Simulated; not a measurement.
# FeSc3C4, PBE: a self-consistent calculation at fixed positions

Program: an electronic-structure code (development build), plane waves with its own PAW datasets. The cell matches entry 4109720 of the Crystallography Open Database, at 1.034 times its volume per atom.

## Input

Lengths are in Å, energies in eV and positions fractional. Keys for the starting density, mixing and convergence are left out.

```yaml
crystal:
  lattice:
    - [0.0, 4.431535, 0.0]
    - [3.407138, 0.0, 0.0]
    - [1.703569, 2.215767, -6.116596]
  atoms:
    - { symbol: Fe, position: [0.0, 0.5, 0.0] }
    - { symbol: Sc, position: [0.5, 0.0, 0.0] }
    - { symbol: Sc, position: [0.81111, 0.81111, 0.37778] }
    - { symbol: Sc, position: [0.18889, 0.18889, 0.62222] }
    - { symbol: C, position: [0.4598, 0.6252, 0.7496] }
    - { symbol: C, position: [0.7906, 0.6252, 0.7496] }
    - { symbol: C, position: [0.5402, 0.3748, 0.2504] }
    - { symbol: C, position: [0.2094, 0.3748, 0.2504] }
kpoints:
  mp_grid: { grid: [4, 6, 3], shift: [0.5, 0.0, 0.0] }
magnetization:
  spin_polarized: false
scf:
  occupations: { method: fermi_dirac }
  lower_state_search: "off"
hamiltonian:
  pseudopotentials: { kind: paw }
  xc: pbe
basis:
  ecutwfc: 420
```

## Result

- Free energy: -11895.1812 eV per cell, -1486.8976 eV per atom (its zero depends on the PAW datasets)
- Energy extrapolated to zero smearing: -11895.1152 eV per cell
- Valence electrons: 65
- k-points at the start of the run: 36
- Spin: not polarised

Electrons near each atom are the smooth valence density's integral over a sphere (radii in Å: Fe 1.40, Sc 1.40, C 1.06). The spheres may overlap, only waves up to 11 Å⁻¹ are summed, and the values aren't ionic charges.

| Atom | Electrons |
|---|---|
| Fe 1 | 16.10 |
| Sc 2 | 9.92 |
| Sc 3 | 9.81 |
| Sc 4 | 9.81 |
| C 5 | 4.06 |
| C 6 | 4.06 |
| C 7 | 4.06 |
| C 8 | 4.06 |

Long-wave Fourier components of the smooth valence density, as its integral over the cell times exp(-iG·r), in electrons:

| h k l | d, Å | Re | Im |
|---|---|---|---|
| 0 0 1 | 6.117 | 10.5 | 0.00 |
| 1 0 0 | 4.167 | 7.04 | 0.00 |
| 1 0 1 | 4.167 | 7.04 | 0.00 |
| 0 1 0 | 3.282 | -7.35 | 0.00 |
| 0 1 1 | 3.282 | -7.35 | 0.00 |
| 0 0 2 | 3.058 | 8.94 | 0.00 |
| 1 0 2 | 3.001 | -3.18 | 0.00 |
| 1 0 -1 | 3.001 | -3.18 | 0.00 |
| 1 1 1 | 2.701 | -0.67 | 0.00 |
| 1 -1 0 | 2.701 | -0.67 | 0.00 |
| 0 1 2 | 2.615 | -9.24 | 0.00 |
| 0 1 -1 | 2.615 | -9.24 | 0.00 |
| 1 1 0 | 2.471 | -23.0 | 0.00 |
| 1 1 2 | 2.471 | -22.9 | 0.00 |

This state isn't known to be the ground state.
